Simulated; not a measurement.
# CdSe2Bi, ωPBEh: a self-consistent calculation at fixed positions

Program: an electronic-structure code (development build), plane waves with its own PAW datasets. The cell is a known structure type with other elements put in, then strained and with its atoms displaced. It was generated, and needn't be a real material.

## Input

Lengths are in Å, energies in eV and positions fractional. Keys for the starting density, mixing and convergence are left out.

```yaml
crystal:
  lattice:
    - [3.450887, -0.031088, -0.028294]
    - [-1.752367, 3.181652, 0.030291]
    - [-0.076904, 0.050667, 9.587438]
  atoms:
    - { symbol: Cd, position: [0.313791, 0.648059, 0.511198] }
    - { symbol: Se, position: [0.016151, 0.021448, 0.314158] }
    - { symbol: Se, position: [0.002978, 0.993755, 0.691376] }
    - { symbol: Bi, position: [0.003589, 0.991519, 0.004567] }
kpoints:
  mp_grid: { grid: [4, 4, 1], shift: [0, 0, 0] }
magnetization:
  spin_polarized: false
scf:
  occupations: { method: methfessel_paxton, width: 0.0185 }
hamiltonian:
  pseudopotentials: { kind: paw }
  xc: wpbeh
basis:
  ecutwfc: 420
```

## Result

The hybrid ran on the mesh above. Its free energy and density were then corrected to a 6×6×2 mesh, by adding the change that a PBE run showed between the two meshes.

- Free energy: -31583.7677 eV per cell, -7895.9419 eV per atom (its zero depends on the PAW datasets)
- Valence electrons: 67
- k-points at the start of the run: 10
- Spin: not polarised

Electrons near each atom are the smooth valence density's integral over a sphere (radii in Å: Cd 1.40, Se 1.40, Bi 1.40). The spheres may overlap, only waves up to 11 Å⁻¹ are summed, and the values aren't ionic charges.

| Atom | Electrons |
|---|---|
| Cd 1 | 18.76 |
| Se 2 | 14.87 |
| Se 3 | 14.96 |
| Bi 4 | 12.61 |

Long-wave Fourier components of the smooth valence density, as its integral over the cell times exp(-iG·r), in electrons:

| h k l | d, Å | Re | Im |
|---|---|---|---|
| 0 0 1 | 9.586 | -16.7 | 1.14 |
| 0 0 2 | 4.793 | 8.26 | -2.33 |
| 0 0 3 | 3.195 | 15.5 | 1.13 |
| 0 1 0 | 3.166 | 22.2 | 10.5 |
| 1 -1 0 | 3.052 | 23.0 | 10.9 |
| 0 1 1 | 3.015 | 5.25 | -10.5 |
| 1 0 0 | 3.008 | 24.3 | -13.9 |
| 0 1 -1 | 2.997 | 10.2 | -9.38 |
| 1 -1 -1 | 2.924 | 6.11 | -11.3 |
| 1 -1 1 | 2.892 | 6.19 | -12.3 |
| 1 0 -1 | 2.877 | 4.57 | 12.7 |
| 1 0 1 | 2.862 | 4.61 | 11.9 |
| 0 1 2 | 2.654 | -12.0 | 11.8 |
| 0 1 -2 | 2.629 | -17.2 | 9.63 |

This state isn't known to be the ground state.
